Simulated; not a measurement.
# Li4Tl2Mg2, r2SCAN: a self-consistent calculation at fixed positions

Program: an electronic-structure code (development build), plane waves with its own PAW datasets. The cell is strained, with displaced atoms. It was generated, and needn't be a real material.

## Input

Lengths are in Å, energies in eV and positions fractional. Keys for the starting density, mixing and convergence are left out.

```yaml
crystal:
  lattice:
    - [-3.429136, 7.00731, 3.292405]
    - [3.464959, -0.06498, 3.45819]
    - [3.383576, 3.472674, 0.016403]
  atoms:
    - { symbol: Li, position: [0.121255, 0.380049, 0.252727] }
    - { symbol: Li, position: [0.615814, 0.86123, 0.248989] }
    - { symbol: Li, position: [0.390646, 0.152112, 0.724502] }
    - { symbol: Li, position: [0.876004, 0.611395, 0.755137] }
    - { symbol: Tl, position: [0.236079, 0.751251, 0.51624] }
    - { symbol: Tl, position: [0.742868, 0.241695, 0.506826] }
    - { symbol: Mg, position: [0.004044, 0.02838, 0.973967] }
    - { symbol: Mg, position: [0.493409, 0.488994, 0.019581] }
kpoints:
  mp_grid: { grid: [3, 4, 5], shift: [0.0, 0.5, 0.5] }
magnetization:
  spin_polarized: false
scf:
  occupations: { method: fermi_dirac }
  lower_state_search: "off"
hamiltonian:
  pseudopotentials: { kind: paw }
  xc: r2scan
basis:
  ecutwfc: 500
```

## Result

- Free energy: -27592.1001 eV per cell, -3449.0125 eV per atom (its zero depends on the PAW datasets)
- Energy extrapolated to zero smearing: -27592.0570 eV per cell
- Valence electrons: 58
- k-points at the start of the run: 30
- Spin: not polarised

Electrons near each atom are the smooth valence density's integral over a sphere (radii in Å: Li 1.40, Tl 1.40, Mg 1.40). The spheres may overlap, only waves up to 11 Å⁻¹ are summed, and the values aren't ionic charges.

| Atom | Electrons |
|---|---|
| Li 1 | 2.65 |
| Li 2 | 2.63 |
| Li 3 | 2.66 |
| Li 4 | 2.64 |
| Tl 5 | 11.33 |
| Tl 6 | 11.33 |
| Mg 7 | 8.76 |
| Mg 8 | 8.77 |

Long-wave Fourier components of the smooth valence density, as its integral over the cell times exp(-iG·r), in electrons:

| h k l | d, Å | Re | Im |
|---|---|---|---|
| 1 0 0 | 7.867 | 0.27 | -0.47 |
| 1 0 1 | 4.194 | 0.17 | 2.03 |
| 0 1 0 | 4.181 | -0.17 | -2.18 |
| 0 1 1 | 4.132 | -0.76 | 0.50 |
| 1 -1 0 | 4.063 | -2.35 | 0.21 |
| 1 1 1 | 3.963 | -2.42 | -0.71 |
| 0 0 1 | 3.936 | -2.40 | 1.57 |
| 2 0 0 | 3.933 | -1.04 | -2.11 |
| 2 0 1 | 3.503 | 23.0 | 1.37 |
| 1 -1 -1 | 3.414 | 22.5 | 2.68 |
| 1 1 0 | 3.407 | 22.5 | 0.80 |
| 2 -1 0 | 3.223 | -1.32 | 0.68 |
| 2 1 1 | 3.146 | 0.90 | -0.61 |
| 1 0 -1 | 3.092 | -0.32 | -2.29 |

This state isn't known to be the ground state.
